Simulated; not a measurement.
# Pd2LaGa3, a composed functional: a self-consistent calculation at fixed positions

Program: an electronic-structure code (development build), plane waves with its own PAW datasets. The cell is a known structure type with other elements put in, at an estimated volume. It was generated, and needn't be a real material.

## Input

Lengths are in Å, energies in eV and positions fractional. Keys for the starting density, mixing and convergence are left out.

```yaml
crystal:
  lattice:
    - [5.365952, 0.0, 0.0]
    - [-2.682976, 4.647054, 0.0]
    - [0.0, 0.0, 4.22972]
  atoms:
    - { symbol: Pd, position: [0.3333, 0.6667, 0.0] }
    - { symbol: Pd, position: [0.6666, 0.3333, 0.0] }
    - { symbol: La, position: [0.0, 0.0, 0.0] }
    - { symbol: Ga, position: [0.5, 0.0, 0.5] }
    - { symbol: Ga, position: [0.5, 0.5, 0.5] }
    - { symbol: Ga, position: [0.0, 0.5, 0.5] }
kpoints:
  mp_grid: { grid: [2, 2, 3], shift: [0, 0, 0] }
magnetization:
  spin_polarized: false
scf:
  occupations: { method: fermi_dirac }
hamiltonian:
  pseudopotentials: { kind: paw }
  xc: { exchange: pbe, correlation: pbe, exx: { coeff: 0.163 } }
basis:
  ecutwfc: 420
```

## Result

The hybrid ran on the mesh above. Its free energy and density were then corrected to a 4×4×4 mesh, by adding the change that a PBE run showed between the two meshes.

- Free energy: -31555.3489 eV per cell, -5259.2248 eV per atom (its zero depends on the PAW datasets)
- Valence electrons: 86
- k-points at the start of the run: 6
- Spin: not polarised

Electrons near each atom are the smooth valence density's integral over a sphere (radii in Å: Pd 1.40, La 1.40, Ga 1.40). The spheres may overlap, only waves up to 11 Å⁻¹ are summed, and the values aren't ionic charges.

| Atom | Electrons |
|---|---|
| Pd 1 | 17.54 |
| Pd 2 | 17.54 |
| La 3 | 8.12 |
| Ga 4 | 12.28 |
| Ga 5 | 12.28 |
| Ga 6 | 12.28 |

Long-wave Fourier components of the smooth valence density, as its integral over the cell times exp(-iG·r), in electrons:

| h k l | d, Å | Re | Im |
|---|---|---|---|
| 0 1 0 | 4.647 | -18.9 | 0.00 |
| 1 0 0 | 4.647 | -19.0 | 0.00 |
| 1 -1 0 | 4.647 | -19.0 | 0.00 |
| 0 0 1 | 4.230 | 3.26 | 0.00 |
| 0 1 1 | 3.128 | 1.47 | 0.00 |
| 0 1 -1 | 3.128 | 1.47 | 0.00 |
| 1 0 1 | 3.128 | 1.47 | 0.00 |
| 1 0 -1 | 3.128 | 1.47 | 0.00 |
| 1 -1 1 | 3.128 | 1.47 | 0.00 |
| 1 -1 -1 | 3.128 | 1.47 | 0.00 |
| 1 1 0 | 2.683 | 15.7 | 0.01 |
| 1 -2 0 | 2.683 | 15.7 | 0.01 |
| 2 -1 0 | 2.683 | 15.7 | 0.01 |
| 0 2 0 | 2.324 | 16.4 | 0.00 |

This state isn't known to be the ground state.
